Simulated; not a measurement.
# SmS, RPBE: a self-consistent calculation at fixed positions

Program: an electronic-structure code (development build), plane waves with its own PAW datasets. The cell is a known structure type with other elements put in, at an estimated volume. It was generated, and needn't be a real material.

## Input

Lengths are in Å, energies in eV and positions fractional. Keys for the starting density, mixing and convergence are left out.

```yaml
crystal:
  lattice:
    - [4.191762, 0.0, 0.0]
    - [1.564833, 3.888727, 0.0]
    - [1.564833, 1.057079, 3.742288]
  atoms:
    - { symbol: Sm, position: [0.0, 0.0, 0.0] }
    - { symbol: S, position: [0.5, 0.5, 0.5] }
kpoints:
  mp_grid: { grid: [5, 5, 5], shift: [0.0, 0.0, 0.0] }
magnetization:
  spin_polarized: false
scf:
  occupations: { method: fermi_dirac }
  lower_state_search: "off"
hamiltonian:
  pseudopotentials: { kind: paw }
  xc: rpbe
basis:
  ecutwfc: 420
```

## Result

- Free energy: -9159.6829 eV per cell, -4579.8414 eV per atom (its zero depends on the PAW datasets)
- Energy extrapolated to zero smearing: -9159.2815 eV per cell
- Valence electrons: 22
- k-points at the start of the run: 19
- Spin: not polarised

Electrons near each atom are the smooth valence density's integral over a sphere (radii in Å: Sm 1.40, S 1.32). The spheres may overlap, only waves up to 11 Å⁻¹ are summed, and the values aren't ionic charges.

| Atom | Electrons |
|---|---|
| Sm 1 | 13.60 |
| S 2 | 5.26 |

Long-wave Fourier components of the smooth valence density, as its integral over the cell times exp(-iG·r), in electrons:

| h k l | d, Å | Re | Im |
|---|---|---|---|
| 0 1 0 | 3.742 | 6.75 | 0.00 |
| 0 0 1 | 3.742 | 6.75 | 0.00 |
| 1 0 0 | 3.742 | 6.75 | 0.00 |
| 1 1 1 | 3.198 | 6.32 | 0.00 |
| 0 1 1 | 3.101 | 11.8 | 0.00 |
| 1 0 1 | 3.101 | 11.8 | 0.00 |
| 1 1 0 | 3.101 | 11.8 | 0.00 |
| 0 1 -1 | 2.346 | 8.10 | 0.00 |
| 1 0 -1 | 2.346 | 8.10 | 0.00 |
| 1 -1 0 | 2.346 | 8.10 | 0.00 |
| 1 2 1 | 2.066 | 6.38 | 0.00 |
| 1 1 2 | 2.066 | 6.38 | 0.00 |
| 2 1 1 | 2.066 | 6.38 | 0.00 |
| 1 1 -1 | 1.988 | 4.51 | 0.00 |

This state isn't known to be the ground state.
